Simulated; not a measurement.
# Cd2O2Cl2H2, a composed functional: a self-consistent calculation at fixed positions

Program: an electronic-structure code (development build), plane waves with its own PAW datasets. The cell is disordered. It was generated, and needn't be a real material.

## Input

Lengths are in Å, energies in eV and positions fractional. Keys for the starting density, mixing and convergence are left out.

```yaml
crystal:
  lattice:
    - [4.354474, 0.914298, 0.548596]
    - [-0.382977, 4.574391, 0.135963]
    - [-0.449891, 1.060579, 6.292247]
  atoms:
    - { symbol: Cd, position: [0.843566, 0.221231, 0.72285] }
    - { symbol: Cd, position: [0.773509, 0.189386, 0.249727] }
    - { symbol: O, position: [0.541134, 0.693274, 0.461984] }
    - { symbol: O, position: [0.030106, 0.740691, 0.53202] }
    - { symbol: Cl, position: [0.318482, 0.13238, 0.992397] }
    - { symbol: Cl, position: [0.226433, 0.606624, 0.205653] }
    - { symbol: H, position: [0.855448, 0.812473, 0.029937] }
    - { symbol: H, position: [0.553585, 0.534528, 0.948134] }
kpoints:
  mp_grid: { grid: [4, 4, 3], shift: [0.5, 0.0, 0.5] }
magnetization:
  spin_polarized: false
scf:
  occupations: { method: fermi_dirac }
  lower_state_search: "off"
hamiltonian:
  pseudopotentials: { kind: paw }
  xc: { exchange: { rpw86: 0.7, rpbe: 0.3 }, correlation: pbesol }
basis:
  ecutwfc: 420
```

## Result

- Free energy: -19955.6463 eV per cell, -2494.4558 eV per atom (its zero depends on the PAW datasets)
- Energy extrapolated to zero smearing: -19955.5861 eV per cell
- Valence electrons: 68
- k-points at the start of the run: 24
- Spin: not polarised

Electrons near each atom are the smooth valence density's integral over a sphere (radii in Å: Cd 1.40, O 0.95, Cl 1.28, H 0.66). The spheres may overlap, only waves up to 11 Å⁻¹ are summed, and the values aren't ionic charges.

| Atom | Electrons |
|---|---|
| Cd 1 | 18.42 |
| Cd 2 | 18.44 |
| O 3 | 5.26 |
| O 4 | 5.27 |
| Cl 5 | 6.21 |
| Cl 6 | 6.09 |
| H 7 | 0.51 |
| H 8 | 0.48 |

Long-wave Fourier components of the smooth valence density, as its integral over the cell times exp(-iG·r), in electrons:

| h k l | d, Å | Re | Im |
|---|---|---|---|
| 0 0 1 | 6.255 | -4.73 | -5.71 |
| 0 1 0 | 4.472 | 5.83 | -20.6 |
| 1 0 0 | 4.439 | 9.84 | 21.2 |
| 0 1 1 | 4.020 | 7.06 | -8.18 |
| 1 0 1 | 3.732 | -4.28 | 0.24 |
| 1 0 -1 | 3.518 | -2.50 | -13.5 |
| 0 1 -1 | 3.347 | -0.29 | -8.40 |
| 1 1 0 | 3.342 | 26.5 | 0.08 |
| 1 1 1 | 3.212 | 3.96 | -1.65 |
| 0 0 2 | 3.128 | -16.9 | -5.79 |
| 1 -1 0 | 2.988 | -19.6 | 14.3 |
| 0 1 2 | 2.830 | -7.45 | 27.6 |
| 1 -1 -1 | 2.792 | 0.41 | -6.80 |
| 1 1 -1 | 2.739 | -13.9 | 3.04 |

This state isn't known to be the ground state.
